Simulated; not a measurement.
# ThS, PBE: a self-consistent calculation at fixed positions

Program: an electronic-structure code (development build), plane waves with its own PAW datasets. The cell is a known structure type with other elements put in, then strained and with its atoms displaced. It was generated, and needn't be a real material.

## Input

Lengths are in Å, energies in eV and positions fractional. Keys for the starting density, mixing and convergence are left out.

```yaml
crystal:
  lattice:
    - [3.564543, 0.00703, -0.036241]
    - [0.00703, 3.518844, 0.012956]
    - [-0.036241, 0.012956, 3.608933]
  atoms:
    - { symbol: Th, position: [0.918342, 0.934981, 0.046224] }
    - { symbol: S, position: [0.487485, 0.42341, 0.510028] }
kpoints:
  mp_grid: { grid: [5, 5, 5], shift: [0.5, 0.5, 0.0] }
magnetization:
  spin_polarized: false
scf:
  occupations: { method: fermi_dirac, width: 0.062 }
  lower_state_search: "off"
hamiltonian:
  pseudopotentials: { kind: paw }
  xc: pbe
basis:
  ecutwfc: 420
```

## Result

- Free energy: -14138.5600 eV per cell, -7069.2800 eV per atom (its zero depends on the PAW datasets)
- Energy extrapolated to zero smearing: -14138.5485 eV per cell
- Valence electrons: 18
- k-points at the start of the run: 63
- Spin: not polarised

Electrons near each atom are the smooth valence density's integral over a sphere (radii in Å: Th 1.40, S 1.32). The spheres may overlap, only waves up to 11 Å⁻¹ are summed, and the values aren't ionic charges.

| Atom | Electrons |
|---|---|
| Th 1 | 8.65 |
| S 2 | 5.43 |

Long-wave Fourier components of the smooth valence density, as its integral over the cell times exp(-iG·r), in electrons:

| h k l | d, Å | Re | Im |
|---|---|---|---|
| 0 0 1 | 3.608 | 1.64 | -1.33 |
| 1 0 0 | 3.564 | 1.17 | 2.35 |
| 0 1 0 | 3.519 | 1.76 | 0.49 |
| 1 0 -1 | 2.562 | 3.65 | 2.11 |
| 0 1 1 | 2.529 | 4.12 | 1.04 |
| 1 0 1 | 2.510 | 4.16 | 0.56 |
| 0 1 -1 | 2.510 | 3.39 | 2.48 |
| 1 1 0 | 2.509 | 3.01 | 2.89 |
| 1 -1 0 | 2.499 | 4.03 | -0.46 |
| 1 -1 -1 | 2.073 | 0.18 | 0.71 |
| 1 1 -1 | 2.069 | -0.33 | 0.50 |
| 1 1 1 | 2.051 | 0.09 | 0.21 |
| 1 -1 1 | 2.036 | 0.26 | 0.18 |
| 0 0 2 | 1.804 | 0.95 | -0.40 |

This state isn't known to be the ground state.
